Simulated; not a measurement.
# Y2O4Cu2, B3LYP5: a self-consistent calculation at fixed positions

Program: an electronic-structure code (development build), plane waves with its own PAW datasets. The cell matches entry 1531596 of the Crystallography Open Database, at 1.007 times its volume per atom.

## Input

Lengths are in Å, energies in eV and positions fractional. Keys for the starting density, mixing and convergence are left out.

```yaml
crystal:
  lattice:
    - [1.773349, 3.071527, 0.0]
    - [-1.773349, 3.071527, 0.0]
    - [0.0, 0.0, 11.428774]
  atoms:
    - { symbol: "Y", position: [0.0, 0.0, 0.0] }
    - { symbol: "Y", position: [0.0, 0.0, 0.5] }
    - { symbol: O, position: [0.3333, 0.3334, 0.0905] }
    - { symbol: O, position: [0.6666, 0.6667, 0.5905] }
    - { symbol: O, position: [0.3333, 0.3334, 0.4095] }
    - { symbol: O, position: [0.6667, 0.6667, 0.9095] }
    - { symbol: Cu, position: [0.3333, 0.3334, 0.25] }
    - { symbol: Cu, position: [0.6666, 0.6667, 0.75] }
kpoints:
  mp_grid: { grid: [4, 4, 1], shift: [0, 0, 0] }
magnetization:
  spin_polarized: false
scf:
  occupations: { method: fermi_dirac, width: 0.1001 }
hamiltonian:
  pseudopotentials: { kind: paw }
  xc: b3lyp5
basis:
  ecutwfc: 420
```

## Result

The hybrid ran on the mesh above. Its free energy and density were then corrected to a 6×6×2 mesh, by adding the change that a BLYP run showed between the two meshes.

- Free energy: -23255.8695 eV per cell, -2906.9837 eV per atom (its zero depends on the PAW datasets)
- Valence electrons: 84
- k-points at the start of the run: 10
- Spin: not polarised

Electrons near each atom are the smooth valence density's integral over a sphere (radii in Å: Y 1.40, O 0.95, Cu 1.40). The spheres may overlap, only waves up to 11 Å⁻¹ are summed, and the values aren't ionic charges.

| Atom | Electrons |
|---|---|
| Y 1 | 8.96 |
| Y 2 | 8.96 |
| O 3 | 5.78 |
| O 4 | 5.78 |
| O 5 | 5.78 |
| O 6 | 5.78 |
| Cu 7 | 19.07 |
| Cu 8 | 19.07 |

Long-wave Fourier components of the smooth valence density, as its integral over the cell times exp(-iG·r), in electrons:

| h k l | d, Å | Re | Im |
|---|---|---|---|
| 0 0 2 | 5.714 | -8.38 | 0.00 |
| 0 1 0 | 3.071 | -13.3 | 0.01 |
| 1 0 0 | 3.071 | -13.3 | -0.01 |
| 1 1 0 | 3.071 | -13.3 | 0.00 |
| 0 1 1 | 2.966 | -33.6 | 0.01 |
| 0 1 -1 | 2.966 | 33.6 | -0.01 |
| 1 0 1 | 2.966 | -33.6 | -0.01 |
| 1 0 -1 | 2.966 | 33.6 | 0.01 |
| 1 1 1 | 2.966 | 33.6 | 0.00 |
| 1 1 -1 | 2.966 | -33.6 | 0.00 |
| 0 0 4 | 2.857 | 27.3 | 0.00 |
| 0 1 2 | 2.705 | 19.6 | 0.00 |
| 0 1 -2 | 2.705 | 19.6 | 0.00 |
| 1 0 2 | 2.705 | 19.6 | 0.01 |

This state isn't known to be the ground state.
